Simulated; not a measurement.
# BaHo2NiO4, r2SCAN: a self-consistent calculation at fixed positions

Program: an electronic-structure code (development build), plane waves with its own PAW datasets. The cell is a crystal's, with a point defect. It was generated, and needn't be a real material.

## Input

Lengths are in Å, energies in eV and positions fractional. Keys for the starting density, mixing and convergence are left out.

```yaml
crystal:
  lattice:
    - [-0.119827, 5.839435, 0.077736]
    - [3.674105, -0.078338, 0.044287]
    - [1.710404, 2.803967, -5.47675]
  atoms:
    - { symbol: Ba, position: [0.007969, 0.016932, 0.99591] }
    - { symbol: Ho, position: [0.711037, 0.236122, 0.603178], spin: 4.0 }
    - { symbol: Ho, position: [0.31669, 0.787653, 0.377848], spin: 4.0 }
    - { symbol: Ni, position: [0.506124, 0.512556, 0.958788], spin: -2.0 }
    - { symbol: O, position: [0.098908, 0.34271, 0.29343] }
    - { symbol: O, position: [0.600189, 0.371174, 0.288384] }
    - { symbol: O, position: [0.884827, 0.713026, 0.683772] }
    - { symbol: O, position: [0.478993, 0.968057, 0.988947] }
kpoints:
  mp_grid: { grid: [4, 5, 3], shift: [0.5, 0.5, 0.0] }
magnetization:
  spin_polarized: true
scf:
  occupations: { method: fermi_dirac, width: 0.0357 }
hamiltonian:
  pseudopotentials: { kind: paw }
  xc: r2scan
basis:
  ecutwfc: 500
```

## Result

- Free energy: -36758.1425 eV per cell, -4594.7678 eV per atom (its zero depends on the PAW datasets)
- Energy extrapolated to zero smearing: -36758.1416 eV per cell
- Valence electrons: 94
- k-points at the start of the run: 30
- Spin: collinear
- Total spin moment of the cell: about 6.0 μB

Electrons near each atom are the smooth valence density's integral over a sphere (radii in Å: Ba 1.40, Ho 1.40, Ni 1.38, O 0.95). The spheres may overlap, only waves up to 11 Å⁻¹ are summed, and the values aren't ionic charges. The spin moments are the program's own, from other spheres that don't overlap.

| Atom | Electrons | Spin moment, μB |
|---|---|---|
| Ba 1 | 7.40 | -0.02 |
| Ho 2 | 19.15 | 3.83 |
| Ho 3 | 18.97 | 3.76 |
| Ni 4 | 18.33 | -1.09 |
| O 5 | 5.71 | -0.06 |
| O 6 | 5.69 | -0.04 |
| O 7 | 5.73 | -0.08 |
| O 8 | 5.93 | -0.04 |

Long-wave Fourier components of the smooth valence density, as its integral over the cell times exp(-iG·r), in electrons:

| h k l | d, Å | Re | Im |
|---|---|---|---|
| 0 0 1 | 5.535 | -3.92 | -2.56 |
| 1 0 0 | 5.221 | -22.3 | 4.24 |
| 1 0 1 | 5.103 | -32.5 | -2.16 |
| 0 1 0 | 3.511 | -7.89 | -1.57 |
| 0 1 1 | 3.459 | 0.20 | 2.98 |
| 1 -1 0 | 3.168 | -11.6 | -2.59 |
| 1 0 -1 | 3.159 | 10.8 | -4.27 |
| 1 0 2 | 3.080 | 11.6 | -11.3 |
| 1 1 1 | 3.049 | -15.5 | -1.98 |
| 2 0 1 | 2.917 | 33.4 | -1.17 |
| 0 0 2 | 2.768 | 11.8 | 8.80 |
| 1 -1 1 | 2.757 | 35.2 | 7.70 |
| 1 -1 -1 | 2.742 | 23.1 | -3.13 |
| 1 1 0 | 2.712 | 30.3 | -5.23 |

This state isn't known to be the ground state. An open f shell has many self-consistent states, and a run often ends in a higher one.
